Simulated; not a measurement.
# CdCrF6, PBE: a self-consistent calculation at fixed positions

Program: an electronic-structure code (development build), plane waves with its own PAW datasets. The cell is a slab in vacuum. It was generated, and needn't be a real material.

## Input

Lengths are in Å, energies in eV and positions fractional. Keys for the starting density, mixing and convergence are left out.

```yaml
crystal:
  lattice:
    - [5.136769, 0.0, 0.0]
    - [-2.581075, 4.918678, 0.0]
    - [0.0, 0.0, 20.77436727]
  atoms:
    - { symbol: Cd, position: [0.808793, 0.250087, 0.59084193] }
    - { symbol: Cr, position: [0.172372, 0.858744, 0.47775602] }
    - { symbol: F, position: [0.870577, 0.622304, 0.54849257] }
    - { symbol: F, position: [0.372058, 0.701485, 0.46984482] }
    - { symbol: F, position: [0.925341, 0.711392, 0.40915807] }
    - { symbol: F, position: [0.405327, 0.133774, 0.42735116] }
    - { symbol: F, position: [0.967574, 0.079884, 0.50264126] }
    - { symbol: F, position: [0.384708, 0.994322, 0.5618476] }
kpoints:
  mp_grid: { grid: [4, 4, 1], shift: [0.5, 0.5, 0.0] }
magnetization:
  spin_polarized: true
scf:
  occupations: { method: cold, width: 0.0102 }
hamiltonian:
  pseudopotentials: { kind: paw }
  xc: pbe
efield:
  axis: 3
  dipole_correction: true
basis:
  ecutwfc: 420
```

## Result

- Free energy: -16481.1992 eV per cell, -2060.1499 eV per atom (its zero depends on the PAW datasets)
- Energy extrapolated to zero smearing: -16481.1992 eV per cell
- Valence electrons: 76
- k-points at the start of the run: 8
- Spin: collinear
- Total spin moment of the cell: about 2.0 μB

Electrons near each atom are the smooth valence density's integral over a sphere (radii in Å: Cd 1.40, Cr 1.40, F 0.96). The spheres may overlap, only waves up to 11 Å⁻¹ are summed, and the values aren't ionic charges. The spin moments are the program's own, from other spheres that don't overlap.

| Atom | Electrons | Spin moment, μB |
|---|---|---|
| Cd 1 | 18.57 | 0.02 |
| Cr 2 | 15.02 | 1.22 |
| F 3 | 6.66 | 0.01 |
| F 4 | 6.72 | -0.01 |
| F 5 | 6.59 | 0.00 |
| F 6 | 6.63 | 0.04 |
| F 7 | 6.64 | 0.01 |
| F 8 | 6.71 | 0.01 |

Long-wave Fourier components of the smooth valence density, as its integral over the cell times exp(-iG·r), in electrons:

| h k l | d, Å | Re | Im |
|---|---|---|---|
| 0 0 1 | 20.774 | -69.4 | 5.28 |
| 0 0 2 | 10.387 | 51.7 | -8.34 |
| 0 0 3 | 6.925 | -28.4 | 7.95 |
| 0 0 4 | 5.194 | 6.37 | -4.31 |
| 0 1 0 | 4.919 | 15.5 | 1.27 |
| 0 1 1 | 4.786 | -3.78 | -3.51 |
| 0 1 -1 | 4.786 | -26.0 | -2.45 |
| 1 -1 0 | 4.558 | -21.9 | -17.6 |
| 1 0 0 | 4.549 | 13.0 | 1.91 |
| 1 -1 1 | 4.452 | 12.9 | 7.01 |
| 1 -1 -1 | 4.452 | 25.2 | 25.3 |
| 0 1 2 | 4.446 | -5.26 | 8.50 |
| 0 1 -2 | 4.446 | 31.6 | 6.22 |
| 1 0 1 | 4.443 | -21.9 | 2.45 |

This state isn't known to be the ground state.
